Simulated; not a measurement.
# Ru4ZrK, r2SCAN: a self-consistent calculation at fixed positions

Program: an electronic-structure code (development build), plane waves with its own PAW datasets. The cell is a known structure type with other elements put in, then strained and with its atoms displaced. It was generated, and needn't be a real material.

## Input

Lengths are in Å, energies in eV and positions fractional. Keys for the starting density, mixing and convergence are left out.

```yaml
crystal:
  lattice:
    - [0.018128, 3.934593, 3.920383]
    - [3.849574, 0.042403, 3.896108]
    - [3.849586, 3.91033, 0.042391]
  atoms:
    - { symbol: Ru, position: [0.615799, 0.623042, 0.615087] }
    - { symbol: Ru, position: [0.127681, 0.596998, 0.656889] }
    - { symbol: Ru, position: [0.599227, 0.639974, 0.129458] }
    - { symbol: Ru, position: [0.563594, 0.205166, 0.633004] }
    - { symbol: Zr, position: [0.99968, 0.998694, 0.980563] }
    - { symbol: K, position: [0.292293, 0.2646, 0.219482] }
kpoints:
  mp_grid: { grid: [4, 4, 4], shift: [0.0, 0.0, 0.0] }
magnetization:
  spin_polarized: false
scf:
  occupations: { method: fermi_dirac }
  lower_state_search: "off"
hamiltonian:
  pseudopotentials: { kind: paw }
  xc: r2scan
basis:
  ecutwfc: 500
```

## Result

- Free energy: -29295.9726 eV per cell, -4882.6621 eV per atom (its zero depends on the PAW datasets)
- Energy extrapolated to zero smearing: -29295.8403 eV per cell
- Valence electrons: 85
- k-points at the start of the run: 36
- Spin: not polarised

Electrons near each atom are the smooth valence density's integral over a sphere (radii in Å: Ru 1.40, Zr 1.40, K 1.40). The spheres may overlap, only waves up to 11 Å⁻¹ are summed, and the values aren't ionic charges.

| Atom | Electrons |
|---|---|
| Ru 1 | 15.13 |
| Ru 2 | 15.23 |
| Ru 3 | 15.05 |
| Ru 4 | 15.34 |
| Zr 5 | 9.70 |
| K 6 | 8.11 |

Long-wave Fourier components of the smooth valence density, as its integral over the cell times exp(-iG·r), in electrons:

| h k l | d, Å | Re | Im |
|---|---|---|---|
| 1 1 1 | 4.515 | -11.1 | -7.35 |
| 1 0 0 | 4.487 | -15.9 | 5.10 |
| 0 1 0 | 4.450 | -16.2 | 7.02 |
| 0 0 1 | 4.450 | -6.60 | 13.4 |
| 1 0 1 | 3.901 | 7.54 | 1.76 |
| 1 1 0 | 3.887 | 2.86 | 1.99 |
| 0 1 1 | 3.841 | 9.38 | -1.44 |
| 2 1 1 | 2.777 | 9.15 | 1.31 |
| 1 1 2 | 2.743 | 9.16 | -4.41 |
| 1 2 1 | 2.738 | 11.4 | 4.56 |
| 1 -1 0 | 2.730 | 12.7 | -3.43 |
| 0 1 -1 | 2.730 | 9.79 | 5.46 |
| 1 0 -1 | 2.725 | 8.59 | -2.18 |
| 2 1 2 | 2.363 | 13.2 | -12.9 |

This state isn't known to be the ground state.
